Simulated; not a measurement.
# F6ReRb2, a composed functional: a self-consistent calculation at fixed positions

Program: an electronic-structure code (development build), plane waves with its own PAW datasets. The cell is a known structure type with other elements put in, at an estimated volume. It was generated, and needn't be a real material.

## Input

Lengths are in Å, energies in eV and positions fractional. Keys for the starting density, mixing and convergence are left out.

```yaml
crystal:
  lattice:
    - [3.034072, 5.255163, 0.0]
    - [-3.034072, 5.255163, 0.0]
    - [0.0, 0.0, 4.759348]
  atoms:
    - { symbol: F, position: [0.1617, 0.6766, 0.7724] }
    - { symbol: F, position: [0.1617, 0.1617, 0.7724] }
    - { symbol: F, position: [0.6766, 0.1617, 0.7724] }
    - { symbol: F, position: [0.8383, 0.3234, 0.2276] }
    - { symbol: F, position: [0.3234, 0.8383, 0.2276] }
    - { symbol: F, position: [0.8383, 0.8383, 0.2276] }
    - { symbol: Re, position: [0.0, 0.0, 0.0] }
    - { symbol: Rb, position: [0.3333, 0.3334, 0.3007] }
    - { symbol: Rb, position: [0.6667, 0.6666, 0.6993] }
kpoints:
  mp_grid: { grid: [4, 4, 4], shift: [0.0, 0.0, 0.5] }
magnetization:
  spin_polarized: false
scf:
  occupations: { method: cold, width: 0.0226 }
  lower_state_search: "off"
hamiltonian:
  pseudopotentials: { kind: paw }
  xc:
    exchange: { pbe: { weight: 1.0, kappa: 1.188, mu: 0.1155 } }
    correlation: pbesol
basis:
  ecutwfc: 420
```

## Result

- Free energy: -21958.3007 eV per cell, -2439.8112 eV per atom (its zero depends on the PAW datasets)
- Energy extrapolated to zero smearing: -21958.3002 eV per cell
- Valence electrons: 75
- k-points at the start of the run: 20
- Spin: not polarised

Electrons near each atom are the smooth valence density's integral over a sphere (radii in Å: F 0.96, Re 1.40, Rb 1.40). The spheres may overlap, only waves up to 11 Å⁻¹ are summed, and the values aren't ionic charges.

| Atom | Electrons |
|---|---|
| F 1 | 6.68 |
| F 2 | 6.68 |
| F 3 | 6.68 |
| F 4 | 6.68 |
| F 5 | 6.68 |
| F 6 | 6.68 |
| Re 7 | 13.79 |
| Rb 8 | 7.45 |
| Rb 9 | 7.45 |

Long-wave Fourier components of the smooth valence density, as its integral over the cell times exp(-iG·r), in electrons:

| h k l | d, Å | Re | Im |
|---|---|---|---|
| 0 1 0 | 5.255 | 13.0 | 0.00 |
| 1 0 0 | 5.255 | 13.1 | 0.00 |
| 1 1 0 | 5.255 | 13.1 | 0.00 |
| 0 0 1 | 4.759 | 12.7 | 0.00 |
| 0 1 1 | 3.528 | 13.0 | 0.00 |
| 0 1 -1 | 3.528 | 10.7 | 0.00 |
| 1 0 1 | 3.528 | 13.0 | 0.00 |
| 1 0 -1 | 3.528 | 10.7 | 0.00 |
| 1 1 1 | 3.528 | 10.7 | 0.00 |
| 1 1 -1 | 3.528 | 13.0 | 0.00 |
| 1 2 0 | 3.034 | 5.70 | 0.00 |
| 1 -1 0 | 3.034 | 5.70 | 0.00 |
| 2 1 0 | 3.034 | 5.70 | 0.00 |
| 0 2 0 | 2.628 | -11.5 | 0.00 |

This state isn't known to be the ground state.
